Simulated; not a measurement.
# PdO2Ag2, a composed functional: a self-consistent calculation at fixed positions

Program: an electronic-structure code (development build), plane waves with its own PAW datasets. The cell is strained, with displaced atoms. It was generated, and needn't be a real material.

## Input

Lengths are in Å, energies in eV and positions fractional. Keys for the starting density, mixing and convergence are left out.

```yaml
crystal:
  lattice:
    - [0.040645, 2.908612, 0.01663]
    - [4.469894, 0.061552, 0.02969]
    - [2.223014, 1.457723, -4.988335]
  atoms:
    - { symbol: Pd, position: [0.999243, 0.007183, 0.01388], spin: 1.0 }
    - { symbol: O, position: [0.345793, 0.837739, 0.285668], spin: 0.0 }
    - { symbol: O, position: [0.655112, 0.142458, 0.715012], spin: 0.0 }
    - { symbol: Ag, position: [0.352079, 0.346682, 0.294416], spin: 0.0 }
    - { symbol: Ag, position: [0.649857, 0.653192, 0.718088], spin: 0.0 }
kpoints:
  mp_grid: { grid: [4, 3, 2], shift: [0, 0, 0] }
magnetization:
  spin_polarized: true
scf:
  occupations: { method: fermi_dirac }
hamiltonian:
  pseudopotentials: { kind: paw }
  xc:
    exchange: pbe
    correlation: pbe
    exx: [{ coeff: 0.167, omega: 0.701 }, { coeff: 0.139 }]
basis:
  ecutwfc: 420
```

## Result

The hybrid ran on the mesh above. Its free energy and density were then corrected to a 6×5×4 mesh, by adding the change that a PBE run showed between the two meshes.

- Free energy: -23289.1593 eV per cell, -4657.8319 eV per atom (its zero depends on the PAW datasets)
- Valence electrons: 68
- k-points at the start of the run: 14
- Spin: collinear, with every site's spin moment under 0.01 μB

Electrons near each atom are the smooth valence density's integral over a sphere (radii in Å: Pd 1.40, O 0.95, Ag 1.40). The spheres may overlap, only waves up to 11 Å⁻¹ are summed, and the values aren't ionic charges.

| Atom | Electrons |
|---|---|
| Pd 1 | 17.64 |
| O 2 | 5.67 |
| O 3 | 5.62 |
| Ag 4 | 18.06 |
| Ag 5 | 18.05 |

Long-wave Fourier components of the smooth valence density, as its integral over the cell times exp(-iG·r), in electrons:

| h k l | d, Å | Re | Im |
|---|---|---|---|
| 0 0 1 | 5.011 | 5.04 | -1.00 |
| 0 1 0 | 4.101 | 2.58 | -0.29 |
| 0 1 1 | 4.062 | 0.72 | -0.65 |
| 1 0 0 | 2.801 | -8.02 | 0.15 |
| 1 0 1 | 2.784 | -10.1 | -0.17 |
| 0 1 -1 | 2.692 | 24.6 | 0.81 |
| 0 1 2 | 2.659 | 23.4 | -4.26 |
| 0 0 2 | 2.506 | -16.5 | -0.19 |
| 1 1 1 | 2.469 | 23.5 | -2.64 |
| 1 -1 0 | 2.407 | 23.0 | 0.82 |
| 0 2 1 | 2.234 | 34.4 | -1.42 |
| 1 1 0 | 2.229 | 4.87 | -0.18 |
| 1 0 -1 | 2.205 | 32.4 | 1.37 |
| 1 1 2 | 2.200 | 6.06 | -1.54 |

This state isn't known to be the ground state.
